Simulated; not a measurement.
# Ga2MnCo, PBE: a self-consistent calculation at fixed positions

Program: an electronic-structure code (development build), plane waves with its own PAW datasets. The cell is a known structure type with other elements put in, at an estimated volume, with no exact symmetry. It was generated, and needn't be a real material.

## Input

Lengths are in Å, energies in eV and positions fractional. Keys for the starting density, mixing and convergence are left out.

```yaml
crystal:
  lattice:
    - [0.016891, 3.049671, 2.94538]
    - [2.868044, 0.055435, 2.906835]
    - [2.881735, 3.024817, 0.041745]
  atoms:
    - { symbol: Ga, position: [0.207786, 0.19439, 0.304364] }
    - { symbol: Ga, position: [0.740698, 0.723157, 0.763074] }
    - { symbol: Mn, position: [0.512823, 0.516902, 0.473881], spin: 3.96, spin_axis: [0.3264, -0.01956, 0.94503] }
    - { symbol: Co, position: [0.023483, 0.9503, 0.041668], spin: 2.64, spin_axis: [0.9538, 0.22035, 0.20421] }
kpoints:
  mp_grid: { grid: [5, 5, 5], shift: [0.0, 0.0, 0.5] }
magnetization:
  noncollinear: true
  spin_orbit: false
scf:
  occupations: { method: methfessel_paxton, width: 0.0936 }
hamiltonian:
  pseudopotentials: { kind: paw }
  xc: pbe
basis:
  ecutwfc: 420
```

## Result

The moments were held by a constraint that the input above leaves out: spin_locking {"lock_directions": true}.

- Free energy: -16590.9233 eV per cell, -4147.7308 eV per atom (its zero depends on the PAW datasets)
- Energy extrapolated to zero smearing: -16590.9240 eV per cell
- Valence electrons: 58
- k-points at the start of the run: 63
- Spin: spinor wavefunctions
- Total spin moment of the cell: about (0.8, 0.0, 2.1) μB

Electrons near each atom are the smooth valence density's integral over a sphere (radii in Å: Ga 1.40, Mn 1.40, Co 1.39). The spheres may overlap, only waves up to 11 Å⁻¹ are summed, and the values aren't ionic charges. The spin moments are the program's own, under a smooth weight round each atom that overlaps its neighbours', so an atom can show some of a neighbour's spin and they needn't add up to the total.

| Atom | Electrons | Spin moment (x, y, z), μB |
|---|---|---|
| Ga 1 | 12.56 | 0.00, 0.00, 0.01 |
| Ga 2 | 12.48 | 0.00, 0.00, 0.00 |
| Mn 3 | 14.80 | 0.69, -0.04, 1.99 |
| Co 4 | 16.93 | 0.05, 0.01, 0.00 |

Long-wave Fourier components of the smooth valence density, as its integral over the cell times exp(-iG·r), in electrons:

| h k l | d, Å | Re | Im |
|---|---|---|---|
| 1 1 1 | 3.420 | 0.93 | -1.31 |
| 1 0 0 | 3.394 | 4.08 | -0.75 |
| 0 0 1 | 3.358 | -0.53 | -4.82 |
| 0 1 0 | 3.337 | 3.33 | 5.77 |
| 1 0 1 | 3.009 | 3.85 | -3.27 |
| 1 1 0 | 2.904 | 6.36 | -7.12 |
| 0 1 1 | 2.866 | 4.75 | 0.37 |
| 2 1 1 | 2.119 | 30.9 | 1.91 |
| 1 1 2 | 2.086 | 31.2 | -2.42 |
| 1 -1 0 | 2.065 | 30.5 | -5.53 |
| 0 1 -1 | 2.062 | 27.9 | 9.54 |
| 1 2 1 | 2.041 | 29.4 | 7.35 |
| 1 0 -1 | 2.039 | 29.8 | 4.25 |
| 2 1 2 | 1.819 | 1.36 | -4.61 |
